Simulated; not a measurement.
# VF3K, a composed functional: a self-consistent calculation at fixed positions

Program: an electronic-structure code (development build), plane waves with its own PAW datasets. The cell is strained, with displaced atoms. It was generated, and needn't be a real material.

## Input

Lengths are in Å, energies in eV and positions fractional. Keys for the starting density, mixing and convergence are left out.

```yaml
crystal:
  lattice:
    - [4.033238, -0.102611, 0.005425]
    - [-0.102611, 4.108339, -0.006287]
    - [0.005425, -0.006287, 4.152961]
  atoms:
    - { symbol: V, position: [0.492066, 0.502275, 0.496363] }
    - { symbol: F, position: [0.505818, 0.502135, 0.996584] }
    - { symbol: F, position: [0.998996, 0.497233, 0.498068] }
    - { symbol: F, position: [0.509829, 0.009401, 0.491344] }
    - { symbol: K, position: [0.99844, 0.996265, 0.005895] }
kpoints:
  mp_grid: { grid: [5, 5, 4], shift: [0.5, 0.5, 0.0] }
magnetization:
  spin_polarized: false
scf:
  occupations: { method: fermi_dirac }
  lower_state_search: "off"
hamiltonian:
  pseudopotentials: { kind: paw }
  xc:
    exchange: { pbe: { weight: 1.0, kappa: 0.693, mu: 0.1557 } }
    correlation: pbesol
basis:
  ecutwfc: 420
```

## Result

- Free energy: -6833.0389 eV per cell, -1366.6078 eV per atom (its zero depends on the PAW datasets)
- Energy extrapolated to zero smearing: -6832.9326 eV per cell
- Valence electrons: 43
- k-points at the start of the run: 51
- Spin: not polarised

Electrons near each atom are the smooth valence density's integral over a sphere (radii in Å: V 1.40, F 0.96, K 1.40). The spheres may overlap, only waves up to 11 Å⁻¹ are summed, and the values aren't ionic charges.

| Atom | Electrons |
|---|---|
| V 1 | 12.49 |
| F 2 | 6.71 |
| F 3 | 6.73 |
| F 4 | 6.72 |
| K 5 | 7.84 |

Long-wave Fourier components of the smooth valence density, as its integral over the cell times exp(-iG·r), in electrons:

| h k l | d, Å | Re | Im |
|---|---|---|---|
| 0 0 1 | 4.153 | -9.83 | -0.75 |
| 0 1 0 | 4.104 | -9.82 | -0.10 |
| 1 0 0 | 4.029 | -9.75 | 0.22 |
| 1 -1 0 | 2.951 | 7.82 | 0.42 |
| 0 1 -1 | 2.924 | 7.75 | 0.82 |
| 0 1 1 | 2.915 | 7.70 | 0.14 |
| 1 0 1 | 2.896 | 7.65 | 0.41 |
| 1 0 -1 | 2.888 | 7.61 | 0.17 |
| 1 1 0 | 2.806 | 7.44 | 0.69 |
| 1 -1 1 | 2.410 | 11.1 | -0.58 |
| 1 -1 -1 | 2.401 | 11.1 | -0.80 |
| 1 1 -1 | 2.325 | 10.7 | -0.91 |
| 1 1 1 | 2.325 | 10.8 | -0.69 |
| 0 0 2 | 2.076 | 21.5 | 0.77 |

This state isn't known to be the ground state.
